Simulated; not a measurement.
# F6YCs2Na, r2SCAN50: a self-consistent calculation at fixed positions

Program: an electronic-structure code (development build), plane waves with its own PAW datasets. The cell matches entry 1539464 of the Crystallography Open Database, at 1.033 times its volume per atom.

## Input

Lengths are in Å, energies in eV and positions fractional. Keys for the starting density, mixing and convergence are left out.

```yaml
crystal:
  lattice:
    - [0.0, 4.586431, 4.586431]
    - [4.586431, 0.0, 4.586431]
    - [4.586431, 4.586431, 0.0]
  atoms:
    - { symbol: F, position: [0.75, 0.25, 0.25] }
    - { symbol: F, position: [0.25, 0.75, 0.25] }
    - { symbol: F, position: [0.25, 0.75, 0.75] }
    - { symbol: F, position: [0.75, 0.25, 0.75] }
    - { symbol: F, position: [0.25, 0.25, 0.75] }
    - { symbol: F, position: [0.75, 0.75, 0.25] }
    - { symbol: "Y", position: [0.0, 0.0, 0.0] }
    - { symbol: Cs, position: [0.25, 0.25, 0.25] }
    - { symbol: Cs, position: [0.75, 0.75, 0.75] }
    - { symbol: Na, position: [0.5, 0.5, 0.5] }
kpoints:
  mp_grid: { grid: [2, 2, 2], shift: [0, 0, 0] }
magnetization:
  spin_polarized: false
scf:
  occupations: { method: fermi_dirac }
hamiltonian:
  pseudopotentials: { kind: paw }
  xc: r2scan50
basis:
  ecutwfc: 500
```

## Result

The hybrid ran on the mesh above. Its free energy and density were then corrected to a 4×4×4 mesh, by adding the change that an r2SCAN run showed between the two meshes.

- Free energy: -21591.7588 eV per cell, -2159.1759 eV per atom (its zero depends on the PAW datasets)
- Valence electrons: 80
- k-points at the start of the run: 3
- Spin: not polarised

Electrons near each atom are the smooth valence density's integral over a sphere (radii in Å: F 0.96, Y 1.40, Cs 1.40, Na 1.40). The spheres may overlap, only waves up to 11 Å⁻¹ are summed, and the values aren't ionic charges.

| Atom | Electrons |
|---|---|
| F 1 | 6.77 |
| F 2 | 6.77 |
| F 3 | 6.77 |
| F 4 | 6.77 |
| F 5 | 6.77 |
| F 6 | 6.77 |
| Y 7 | 8.64 |
| Cs 8 | 6.69 |
| Cs 9 | 6.69 |
| Na 10 | 8.40 |

Long-wave Fourier components of the smooth valence density, as its integral over the cell times exp(-iG·r), in electrons:

| h k l | d, Å | Re | Im |
|---|---|---|---|
| 0 1 1 | 4.586 | 17.2 | 0.00 |
| 1 0 1 | 4.586 | 17.2 | 0.00 |
| 1 1 0 | 4.586 | 17.2 | 0.00 |
| 0 1 -1 | 3.243 | 7.76 | 0.00 |
| 1 0 -1 | 3.243 | 7.76 | 0.00 |
| 1 1 2 | 3.243 | 7.76 | 0.00 |
| 1 2 1 | 3.243 | 7.76 | 0.00 |
| 1 -1 0 | 3.243 | 7.76 | 0.00 |
| 2 1 1 | 3.243 | 7.76 | 0.00 |
| 0 1 2 | 2.766 | -1.72 | 0.00 |
| 0 2 1 | 2.766 | -1.72 | 0.00 |
| 1 0 2 | 2.766 | -1.72 | 0.00 |
| 1 1 -1 | 2.766 | -1.72 | 0.00 |
| 1 2 0 | 2.766 | -1.72 | 0.00 |

This state isn't known to be the ground state.
